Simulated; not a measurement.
# Sb3Ti2RhIr, RPBE: a self-consistent calculation at fixed positions

Program: an electronic-structure code (development build), plane waves with its own PAW datasets. The cell is a crystal's, with a point defect. It was generated, and needn't be a real material.

## Input

Lengths are in Å, energies in eV and positions fractional. Keys for the starting density, mixing and convergence are left out.

```yaml
crystal:
  lattice:
    - [4.08578, -0.006715, 0.006023]
    - [-0.006715, 4.125156, -0.010156]
    - [0.01327, -0.022374, 9.075446]
  atoms:
    - { symbol: Sb, position: [0.00782, 0.531331, 0.38742] }
    - { symbol: Sb, position: [0.507607, 0.002325, 0.605453] }
    - { symbol: Ti, position: [0.999208, 0.471958, 0.741912] }
    - { symbol: Ti, position: [0.455805, 0.036097, 0.26673] }
    - { symbol: Sb, position: [0.515424, 0.516247, 0.006189] }
    - { symbol: Rh, position: [0.025722, 0.973985, 0.972654] }
    - { symbol: Ir, position: [0.541312, 0.022266, 0.873417] }
kpoints:
  mp_grid: { grid: [5, 4, 2], shift: [0.5, 0.0, 0.5] }
magnetization:
  spin_polarized: false
scf:
  occupations: { method: cold, width: 0.0138 }
  lower_state_search: "off"
hamiltonian:
  pseudopotentials: { kind: paw }
  xc: rpbe
basis:
  ecutwfc: 420
```

## Result

- Free energy: -42844.2440 eV per cell, -6120.6063 eV per atom (its zero depends on the PAW datasets)
- Energy extrapolated to zero smearing: -42844.2439 eV per cell
- Valence electrons: 103
- k-points at the start of the run: 20
- Spin: not polarised

Electrons near each atom are the smooth valence density's integral over a sphere (radii in Å: Sb 1.40, Ti 1.40, Rh 1.40, Ir 1.40). The spheres may overlap, only waves up to 11 Å⁻¹ are summed, and the values aren't ionic charges.

| Atom | Electrons |
|---|---|
| Sb 1 | 13.01 |
| Sb 2 | 13.20 |
| Ti 3 | 10.59 |
| Ti 4 | 10.48 |
| Sb 5 | 13.53 |
| Rh 6 | 16.86 |
| Ir 7 | 16.94 |

Long-wave Fourier components of the smooth valence density, as its integral over the cell times exp(-iG·r), in electrons:

| h k l | d, Å | Re | Im |
|---|---|---|---|
| 0 0 1 | 9.075 | 17.6 | 13.1 |
| 0 0 2 | 4.538 | 10.4 | 18.3 |
| 0 1 0 | 4.125 | 14.6 | -0.09 |
| 1 0 0 | 4.086 | -9.67 | -0.23 |
| 0 1 -1 | 3.762 | 7.30 | -6.86 |
| 0 1 1 | 3.748 | 11.1 | 8.35 |
| 1 0 1 | 3.730 | -10.3 | -1.05 |
| 1 0 -1 | 3.721 | -0.67 | 3.83 |
| 0 1 -2 | 3.060 | 2.77 | 6.58 |
| 0 1 2 | 3.045 | 1.23 | 4.92 |
| 1 0 2 | 3.041 | -0.51 | 11.0 |
| 1 0 -2 | 3.032 | 0.83 | -8.71 |
| 0 0 3 | 3.025 | 22.5 | 11.5 |
| 1 -1 0 | 2.908 | -21.2 | -5.36 |

This state isn't known to be the ground state.
